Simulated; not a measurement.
# NaO2Cu, HSE06: a self-consistent calculation at fixed positions

Program: an electronic-structure code (development build), plane waves with its own PAW datasets. The cell is a known structure type with other elements put in, at an estimated volume. It was generated, and needn't be a real material.

## Input

Lengths are in Å, energies in eV and positions fractional. Keys for the starting density, mixing and convergence are left out.

```yaml
crystal:
  lattice:
    - [3.09193815, 0.0, 0.0]
    - [-1.54596858, 2.67770012, 0.0]
    - [0.0, -1.78512975, 5.16720332]
  atoms:
    - { symbol: Na, position: [0.0, 0.0, 0.0] }
    - { symbol: O, position: [0.234, 0.468, 0.702] }
    - { symbol: O, position: [0.766, 0.532, 0.298] }
    - { symbol: Cu, position: [0.5, 0.0, 0.5], spin: 1.0 }
kpoints:
  mp_grid: { grid: [7, 7, 4], shift: [0, 0, 0] }
magnetization:
  spin_polarized: true
scf:
  occupations: { method: fermi_dirac }
hamiltonian:
  pseudopotentials: { kind: paw }
  xc: hse06
basis:
  ecutwfc: 420
```

## Result

- Free energy: -9243.4591 eV per cell, -2310.8648 eV per atom (its zero depends on the PAW datasets)
- Energy extrapolated to zero smearing: -9243.4591 eV per cell
- Valence electrons: 40
- k-points at the start of the run: 60
- Spin: collinear
- Total spin moment of the cell: about 2.0 μB

Electrons near each atom are the smooth valence density's integral over a sphere (radii in Å: Na 1.40, O 0.95, Cu 1.40). The spheres may overlap, only waves up to 11 Å⁻¹ are summed, and the values aren't ionic charges. The spin moments are the program's own, from other spheres that don't overlap.

| Atom | Electrons | Spin moment, μB |
|---|---|---|
| Na 1 | 8.55 | 0.01 |
| O 2 | 5.65 | 0.50 |
| O 3 | 5.65 | 0.50 |
| Cu 4 | 18.76 | 1.02 |

Long-wave Fourier components of the smooth valence density, as its integral over the cell times exp(-iG·r), in electrons:

| h k l | d, Å | Re | Im |
|---|---|---|---|
| 0 0 1 | 5.167 | -12.4 | 0.00 |
| 1 0 0 | 2.639 | -6.36 | 0.00 |
| 0 1 -1 | 2.639 | -6.36 | 0.00 |
| 1 -1 0 | 2.639 | -6.36 | 0.00 |
| 0 0 2 | 2.584 | 12.9 | 0.00 |
| 0 1 0 | 2.531 | 11.6 | 0.00 |
| 1 0 -1 | 2.531 | 11.6 | 0.00 |
| 1 -1 1 | 2.531 | 11.6 | 0.00 |
| 0 1 -2 | 2.203 | 24.1 | 0.00 |
| 1 0 1 | 2.203 | 24.1 | 0.00 |
| 1 -1 -1 | 2.203 | 24.1 | 0.00 |
| 0 1 1 | 2.026 | -3.14 | 0.00 |
| 1 0 -2 | 2.026 | -3.14 | 0.00 |
| 1 -1 2 | 2.026 | -3.14 | 0.00 |

This state isn't known to be the ground state.
